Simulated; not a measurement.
# P8La4Nb8, PBE: a self-consistent calculation at fixed positions

Program: an electronic-structure code (development build), plane waves with its own PAW datasets. The cell is a slab in vacuum. It was generated, and needn't be a real material.

## Input

Lengths are in Å, energies in eV and positions fractional. Keys for the starting density, mixing and convergence are left out.

```yaml
crystal:
  lattice:
    - [5.655347, 0.0, 0.0]
    - [-2.716754, -4.976307, 0.0]
    - [0.0, 0.0, 27.132168]
  atoms:
    - { symbol: P, position: [0.76271, 0.012585, 0.36831442] }
    - { symbol: P, position: [0.29157, 0.552675, 0.47856677] }
    - { symbol: P, position: [0.849756, 0.09815, 0.57858948] }
    - { symbol: P, position: [0.342781, 0.594588, 0.68671873] }
    - { symbol: P, position: [0.046177, 0.793691, 0.36465095] }
    - { symbol: P, position: [0.588125, 0.345603, 0.47506255] }
    - { symbol: P, position: [0.083833, 0.855422, 0.57746821] }
    - { symbol: P, position: [0.623597, 0.36932, 0.68311245] }
    - { symbol: La, position: [0.41182, 0.401173, 0.36530171] }
    - { symbol: La, position: [0.919287, 0.932579, 0.47458986] }
    - { symbol: La, position: [0.480488, 0.481048, 0.58249327] }
    - { symbol: La, position: [0.984665, 0.997502, 0.68341502] }
    - { symbol: Nb, position: [0.883598, 0.361125, 0.31328127] }
    - { symbol: Nb, position: [0.409045, 0.902776, 0.41977749] }
    - { symbol: Nb, position: [0.948726, 0.463143, 0.5261188] }
    - { symbol: Nb, position: [0.483165, 0.985357, 0.63077206] }
    - { symbol: Nb, position: [0.36569, 0.872564, 0.31522122] }
    - { symbol: Nb, position: [0.902765, 0.390657, 0.41844485] }
    - { symbol: Nb, position: [0.425511, 0.953372, 0.52485783] }
    - { symbol: Nb, position: [0.973665, 0.512869, 0.63357124] }
kpoints:
  mp_grid: { grid: [4, 4, 1], shift: [0.0, 0.0, 0.0] }
magnetization:
  spin_polarized: false
scf:
  occupations: { method: gaussian, width: 0.0976 }
  lower_state_search: "off"
hamiltonian:
  pseudopotentials: { kind: paw }
  xc: pbe
efield:
  axis: 3
  dipole_correction: true
basis:
  ecutwfc: 420
```

## Result

- Free energy: -67466.2077 eV per cell, -3373.3104 eV per atom (its zero depends on the PAW datasets)
- Energy extrapolated to zero smearing: -67466.1622 eV per cell
- Valence electrons: 188
- k-points at the start of the run: 10
- Spin: not polarised

Electrons near each atom are the smooth valence density's integral over a sphere (radii in Å: P 1.39, La 1.40, Nb 1.40). The spheres may overlap, only waves up to 11 Å⁻¹ are summed, and the values aren't ionic charges.

| Atom | Electrons |
|---|---|
| P 1 | 5.49 |
| P 2 | 5.48 |
| P 3 | 5.29 |
| P 4 | 4.75 |
| P 5 | 5.46 |
| P 6 | 5.41 |
| P 7 | 5.56 |
| P 8 | 5.01 |
| La 9 | 8.43 |
| La 10 | 8.48 |
| La 11 | 8.47 |
| La 12 | 8.31 |
| Nb 13 | 11.53 |
| Nb 14 | 12.01 |
| Nb 15 | 12.27 |
| Nb 16 | 11.91 |
| Nb 17 | 11.78 |
| Nb 18 | 12.00 |
| Nb 19 | 12.06 |
| Nb 20 | 12.10 |

Long-wave Fourier components of the smooth valence density, as its integral over the cell times exp(-iG·r), in electrons:

| h k l | d, Å | Re | Im |
|---|---|---|---|
| 0 0 1 | 27.132 | -136 | -2.73 |
| 0 0 2 | 13.566 | 31.3 | 0.77 |
| 0 0 3 | 9.044 | 34.3 | 3.66 |
| 0 0 4 | 6.783 | -26.9 | -4.16 |
| 0 0 5 | 5.426 | -9.63 | -1.03 |
| 0 1 0 | 4.976 | 0.17 | 0.72 |
| 1 0 0 | 4.964 | 1.38 | -0.23 |
| 0 1 1 | 4.895 | -2.38 | -0.93 |
| 0 1 -1 | 4.895 | 2.31 | -1.65 |
| 1 0 1 | 4.883 | -2.17 | 1.84 |
| 1 0 -1 | 4.883 | 1.22 | -2.57 |
| 1 -1 0 | 4.870 | -50.3 | -2.41 |
| 1 -1 1 | 4.793 | 39.4 | 16.0 |
| 1 -1 -1 | 4.793 | 33.8 | -11.1 |

This state isn't known to be the ground state.
